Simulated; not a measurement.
# As4Fe4Li4, PBE: a self-consistent calculation at fixed positions

Program: an electronic-structure code (development build), plane waves with its own PAW datasets. The cell is strained, with displaced atoms. It was generated, and needn't be a real material.

## Input

Lengths are in Å, energies in eV and positions fractional. Keys for the starting density, mixing and convergence are left out.

```yaml
crystal:
  lattice:
    - [3.771187, 0.000144, -6.319962]
    - [0.000166, 3.770662, 1.3e-05]
    - [3.770692, 0.000187, 6.319666]
  atoms:
    - { symbol: As, position: [0.0098, 0.237964, 0.238529] }
    - { symbol: As, position: [0.475573, 0.260549, 0.73057] }
    - { symbol: As, position: [0.485009, 0.734809, 0.246312] }
    - { symbol: As, position: [0.009014, 0.742332, 0.78459] }
    - { symbol: Fe, position: [0.372369, 0.226994, 0.3724] }
    - { symbol: Fe, position: [0.896436, 0.237442, 0.880943] }
    - { symbol: Fe, position: [0.108503, 0.758676, 0.100294] }
    - { symbol: Fe, position: [0.626373, 0.66179, 0.595345] }
    - { symbol: Li, position: [0.294156, 0.286514, 0.972667] }
    - { symbol: Li, position: [0.794208, 0.30681, 0.424007] }
    - { symbol: Li, position: [0.176784, 0.715563, 0.545458] }
    - { symbol: Li, position: [0.686023, 0.779154, 0.031067] }
kpoints:
  mp_grid: { grid: [3, 5, 3], shift: [0.0, 0.0, 0.0] }
magnetization:
  spin_polarized: false
scf:
  occupations: { method: fermi_dirac }
  lower_state_search: "off"
hamiltonian:
  pseudopotentials: { kind: paw }
  xc: pbe
basis:
  ecutwfc: 420
```

## Result

- Free energy: -38168.5637 eV per cell, -3180.7136 eV per atom (its zero depends on the PAW datasets)
- Energy extrapolated to zero smearing: -38168.3915 eV per cell
- Valence electrons: 136
- k-points at the start of the run: 23
- Spin: not polarised

Electrons near each atom are the smooth valence density's integral over a sphere (radii in Å: As 1.40, Fe 1.40, Li 1.40). The spheres may overlap, only waves up to 11 Å⁻¹ are summed, and the values aren't ionic charges.

| Atom | Electrons |
|---|---|
| As 1 | 14.40 |
| As 2 | 14.16 |
| As 3 | 14.41 |
| As 4 | 14.70 |
| Fe 5 | 16.00 |
| Fe 6 | 16.07 |
| Fe 7 | 16.35 |
| Fe 8 | 15.88 |
| Li 9 | 2.99 |
| Li 10 | 2.80 |
| Li 11 | 2.77 |
| Li 12 | 2.73 |

Long-wave Fourier components of the smooth valence density, as its integral over the cell times exp(-iG·r), in electrons:

| h k l | d, Å | Re | Im |
|---|---|---|---|
| 1 0 0 | 6.477 | 2.90 | -5.36 |
| 0 0 1 | 6.476 | 3.19 | -1.83 |
| 1 0 -1 | 6.320 | 57.0 | -5.15 |
| 1 0 1 | 3.771 | 11.8 | 0.32 |
| 0 1 0 | 3.771 | -6.06 | -1.68 |
| 2 0 -1 | 3.678 | 7.19 | -0.67 |
| 1 0 -2 | 3.678 | 0.57 | -1.38 |
| 1 1 0 | 3.259 | 4.33 | -3.98 |
| 0 1 1 | 3.259 | 6.57 | -1.84 |
| 1 -1 0 | 3.259 | 7.92 | -5.91 |
| 0 1 -1 | 3.259 | 5.81 | 9.13 |
| 2 0 0 | 3.238 | 40.7 | 1.58 |
| 0 0 2 | 3.238 | -25.8 | 1.72 |
| 1 -1 -1 | 3.238 | -39.5 | 4.37 |

This state isn't known to be the ground state.
